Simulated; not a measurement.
# Ga2S8Cu4Ba2, PBE +U: a self-consistent calculation at fixed positions

Program: an electronic-structure code (development build), plane waves with its own PAW datasets. The cell is a known structure type with other elements put in, then strained and with its atoms displaced. It was generated, and needn't be a real material.

## Input

Lengths are in Å, energies in eV and positions fractional. Keys for the starting density, mixing and convergence are left out.

```yaml
crystal:
  lattice:
    - [-10.339864, -0.196106, -0.117963]
    - [-0.063083, -5.221636, 3.276622]
    - [0.134577, 5.171269, 3.192859]
  atoms:
    - { symbol: Ga, position: [0.762086, 0.430691, 0.72781] }
    - { symbol: Ga, position: [0.255463, 0.716508, 0.455526] }
    - { symbol: S, position: [0.764131, 0.123002, 0.343356] }
    - { symbol: S, position: [0.268704, 0.336595, 0.113683] }
    - { symbol: S, position: [0.747763, 0.791893, 0.691727] }
    - { symbol: S, position: [0.245318, 0.69141, 0.781799] }
    - { symbol: S, position: [0.928118, 0.507006, 0.00094] }
    - { symbol: S, position: [0.071193, 0.985084, 0.488143] }
    - { symbol: S, position: [0.560373, 0.515758, 0.020956] }
    - { symbol: S, position: [0.430736, 0.980204, 0.480131] }
    - { symbol: Cu, position: [0.860779, 0.799501, 0.36619], spin: 1.0 }
    - { symbol: Cu, position: [0.137727, 0.389078, 0.824375], spin: 1.0 }
    - { symbol: Cu, position: [0.608298, 0.80001, 0.349664], spin: 1.0 }
    - { symbol: Cu, position: [0.378853, 0.364036, 0.788713], spin: 1.0 }
    - { symbol: Ba, position: [0.022935, 0.001987, 0.954193] }
    - { symbol: Ba, position: [0.482123, 0.978775, 0.991358] }
kpoints:
  mp_grid: { grid: [2, 3, 4], shift: [0.0, 0.5, 0.5] }
magnetization:
  spin_polarized: true
scf:
  occupations: { method: fermi_dirac }
hamiltonian:
  pseudopotentials: { kind: paw }
  xc: pbe
  hubbard:
    sites: [{ species: Cu, l: d, u_eff: 3.0 }]
    projectors: all-electron-ortho-atomic
basis:
  ecutwfc: 420
```

## Result

- Free energy: -53192.5176 eV per cell, -3324.5324 eV per atom (its zero depends on the PAW datasets)
- Energy extrapolated to zero smearing: -53192.3733 eV per cell
- Valence electrons: 170
- k-points at the start of the run: 12
- Spin: collinear, with every site's spin moment under 0.01 μB

Electrons near each atom are the smooth valence density's integral over a sphere (radii in Å: Ga 1.40, S 1.32, Cu 1.40, Ba 1.40). The spheres may overlap, only waves up to 11 Å⁻¹ are summed, and the values aren't ionic charges.

| Atom | Electrons |
|---|---|
| Ga 1 | 12.16 |
| Ga 2 | 12.35 |
| S 3 | 5.33 |
| S 4 | 5.41 |
| S 5 | 5.35 |
| S 6 | 5.65 |
| S 7 | 5.42 |
| S 8 | 5.35 |
| S 9 | 5.51 |
| S 10 | 5.49 |
| Cu 11 | 18.76 |
| Cu 12 | 18.69 |
| Cu 13 | 19.04 |
| Cu 14 | 18.72 |
| Ba 15 | 7.44 |
| Ba 16 | 7.46 |

Long-wave Fourier components of the smooth valence density, as its integral over the cell times exp(-iG·r), in electrons:

| h k l | d, Å | Re | Im |
|---|---|---|---|
| 1 0 0 | 10.332 | -3.69 | -3.56 |
| 0 1 0 | 5.531 | -12.4 | 19.3 |
| 0 0 1 | 5.450 | -8.42 | 16.1 |
| 0 1 -1 | 5.193 | -63.3 | 0.13 |
| 2 0 0 | 5.166 | -16.9 | 4.18 |
| 1 0 -1 | 4.901 | -26.8 | -20.7 |
| 1 1 0 | 4.878 | -26.1 | 14.7 |
| 1 -1 0 | 4.875 | 23.8 | 18.2 |
| 1 0 1 | 4.744 | 30.1 | -13.3 |
| 1 1 -1 | 4.713 | -3.01 | -5.10 |
| 1 -1 1 | 4.570 | 9.05 | -1.95 |
| 2 0 -1 | 3.825 | 21.7 | 5.06 |
| 2 1 0 | 3.777 | 24.6 | -4.58 |
| 2 -1 0 | 3.774 | 18.4 | 3.35 |

This state isn't known to be the ground state.
